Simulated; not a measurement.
# Co2CrGa, PBE +U with spin-orbit coupling: a self-consistent calculation at fixed positions

Program: an electronic-structure code (development build), plane waves with its own PAW datasets. The cell is strained, with displaced atoms. It was generated, and needn't be a real material.

## Input

Lengths are in Å, energies in eV and positions fractional. Keys for the starting density, mixing and convergence are left out.

```yaml
crystal:
  lattice:
    - [0.042307, 2.959224, 3.02986]
    - [3.0301, 0.037934, 3.034233]
    - [3.017974, 2.951471, 0.05006]
  atoms:
    - { symbol: Co, position: [0.267406, 0.188806, 0.275158], spin: 3, spin_axis: [0.71489, 0.69914, 0.01186] }
    - { symbol: Co, position: [0.806731, 0.738818, 0.776745], spin: -3, spin_axis: [0.71489, 0.69914, 0.01186] }
    - { symbol: Cr, position: [0.007247, 0.012133, 0.001174], spin: 3, spin_axis: [0.71489, 0.69914, 0.01186] }
    - { symbol: Ga, position: [0.51834, 0.504237, 0.456713] }
kpoints:
  mp_grid: { grid: [5, 5, 5], shift: [0.0, 0.5, 0.5] }
magnetization:
  noncollinear: true
  spin_orbit: true
scf:
  occupations: { method: fermi_dirac }
hamiltonian:
  pseudopotentials: { kind: paw_fr }
  xc: pbe
  hubbard:
    projectors: all-electron-ortho-atomic
    sites:
      - { species: Co, l: d, u_eff: 5.61 }
      - { species: Cr, l: d, u_eff: 6.08 }
basis:
  ecutwfc: 420
```

## Result

- Free energy: -17405.2504 eV per cell, -4351.3126 eV per atom (its zero depends on the PAW datasets)
- Energy extrapolated to zero smearing: -17405.2297 eV per cell
- Valence electrons: 61
- k-points at the start of the run: 125
- Spin: spinor wavefunctions
- Total spin moment of the cell: about (-1.3, -0.8, -1.3) μB

Electrons near each atom are the smooth valence density's integral over a sphere (radii in Å: Co 1.39, Cr 1.40, Ga 1.40). The spheres may overlap, only waves up to 11 Å⁻¹ are summed, and the values aren't ionic charges. The spin moments are the program's own, under a smooth weight round each atom that overlaps its neighbours', so an atom can show some of a neighbour's spin and they needn't add up to the total.

| Atom | Electrons | Spin moment (x, y, z), μB |
|---|---|---|
| Co 1 | 16.74 | 0.82, -0.76, 1.30 |
| Co 2 | 16.75 | 0.43, 1.67, -0.07 |
| Cr 3 | 13.48 | -2.35, -1.57, -2.32 |
| Ga 4 | 12.45 | 0.03, 0.03, 0.03 |

Eigenvalues of the Hubbard occupation matrices (spin and orbital together):

- Co 1 3d: 0.05 0.05 0.93 0.94 0.94 0.96 0.96 0.96 0.98 0.98
- Co 2 3d: 0.05 0.05 0.93 0.93 0.95 0.96 0.96 0.96 0.98 0.98
- Cr 3 3d: 0.04 0.05 0.06 0.06 0.06 0.94 0.94 0.94 0.95 0.95

Long-wave Fourier components of the smooth valence density, as the integral over the cell of the density times exp(-iG·r), in electrons:

| h k l | d, Å | Re | Im |
|---|---|---|---|
| 1 1 1 | 3.493 | -7.03 | -1.33 |
| 0 1 0 | 3.433 | 4.57 | 0.43 |
| 1 0 0 | 3.428 | 3.77 | -0.11 |
| 0 0 1 | 3.416 | 0.98 | -2.72 |
| 1 1 0 | 3.006 | -5.81 | -2.32 |
| 0 1 1 | 3.002 | -6.57 | -0.18 |
| 1 0 1 | 2.936 | -4.60 | 10.5 |
| 1 2 1 | 2.144 | 32.6 | 0.36 |
| 2 1 1 | 2.117 | 31.2 | -8.35 |
| 1 1 2 | 2.110 | 31.8 | -4.41 |
| 1 0 -1 | 2.106 | 33.6 | -4.36 |
| 1 -1 0 | 2.089 | 31.9 | -9.25 |
| 0 1 -1 | 2.085 | 31.9 | 4.90 |
| 2 2 1 | 1.827 | 8.81 | -3.06 |

This state isn't known to be the ground state.
